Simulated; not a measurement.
# Cu2O2Sn2, PBE0: a self-consistent calculation at fixed positions

Program: an electronic-structure code (development build), plane waves with its own PAW datasets. The cell is a known structure type with other elements put in, then strained and with its atoms displaced. It was generated, and needn't be a real material.

## Input

Lengths are in Å, energies in eV and positions fractional. Keys for the starting density, mixing and convergence are left out.

```yaml
crystal:
  lattice:
    - [1.988497, 3.437117, -0.000798]
    - [-2.066641, 3.482234, 0.053872]
    - [-0.091328, 0.05119, 6.695899]
  atoms:
    - { symbol: Cu, position: [0.309477, 0.340577, 0.710465] }
    - { symbol: Cu, position: [0.672383, 0.697818, 0.17489] }
    - { symbol: O, position: [0.123814, 0.948922, 0.976266] }
    - { symbol: O, position: [0.000345, 0.008731, 0.504765] }
    - { symbol: Sn, position: [0.336504, 0.356787, 0.29066] }
    - { symbol: Sn, position: [0.692916, 0.685579, 0.818178] }
kpoints:
  mp_grid: { grid: [3, 3, 2], shift: [0, 0, 0] }
magnetization:
  spin_polarized: false
scf:
  occupations: { method: methfessel_paxton, width: 0.0131 }
hamiltonian:
  pseudopotentials: { kind: paw }
  xc: pbe0
basis:
  ecutwfc: 420
```

## Result

The hybrid ran on the mesh above. Its free energy and density were then corrected to a 5×5×3 mesh, by adding the change that a PBE run showed between the two meshes.

- Free energy: -26430.1959 eV per cell, -4405.0326 eV per atom (its zero depends on the PAW datasets)
- Valence electrons: 78
- k-points at the start of the run: 10
- Spin: not polarised

Electrons near each atom are the smooth valence density's integral over a sphere (radii in Å: Cu 1.40, O 0.95, Sn 1.40). The spheres may overlap, only waves up to 11 Å⁻¹ are summed, and the values aren't ionic charges.

| Atom | Electrons |
|---|---|
| Cu 1 | 18.62 |
| Cu 2 | 18.83 |
| O 3 | 5.49 |
| O 4 | 5.40 |
| Sn 5 | 12.15 |
| Sn 6 | 12.35 |

Long-wave Fourier components of the smooth valence density, as its integral over the cell times exp(-iG·r), in electrons:

| h k l | d, Å | Re | Im |
|---|---|---|---|
| 0 0 1 | 6.694 | 5.63 | 1.69 |
| 0 1 0 | 3.531 | -13.1 | 4.14 |
| 1 0 0 | 3.464 | -12.2 | -3.33 |
| 1 1 0 | 3.459 | -20.1 | 1.00 |
| 0 0 2 | 3.347 | -26.7 | -7.58 |
| 0 1 1 | 3.164 | 10.5 | 15.4 |
| 1 0 -1 | 3.096 | -14.8 | 8.06 |
| 1 1 1 | 3.091 | -12.9 | -15.2 |
| 0 1 -1 | 3.084 | -11.7 | 16.5 |
| 1 0 1 | 3.057 | 8.30 | 14.1 |
| 1 1 -1 | 3.054 | 3.44 | -12.5 |
| 0 1 2 | 2.468 | 23.8 | 7.65 |
| 1 0 -2 | 2.426 | 16.1 | -2.08 |
| 1 1 2 | 2.423 | 22.4 | -1.04 |

This state isn't known to be the ground state.
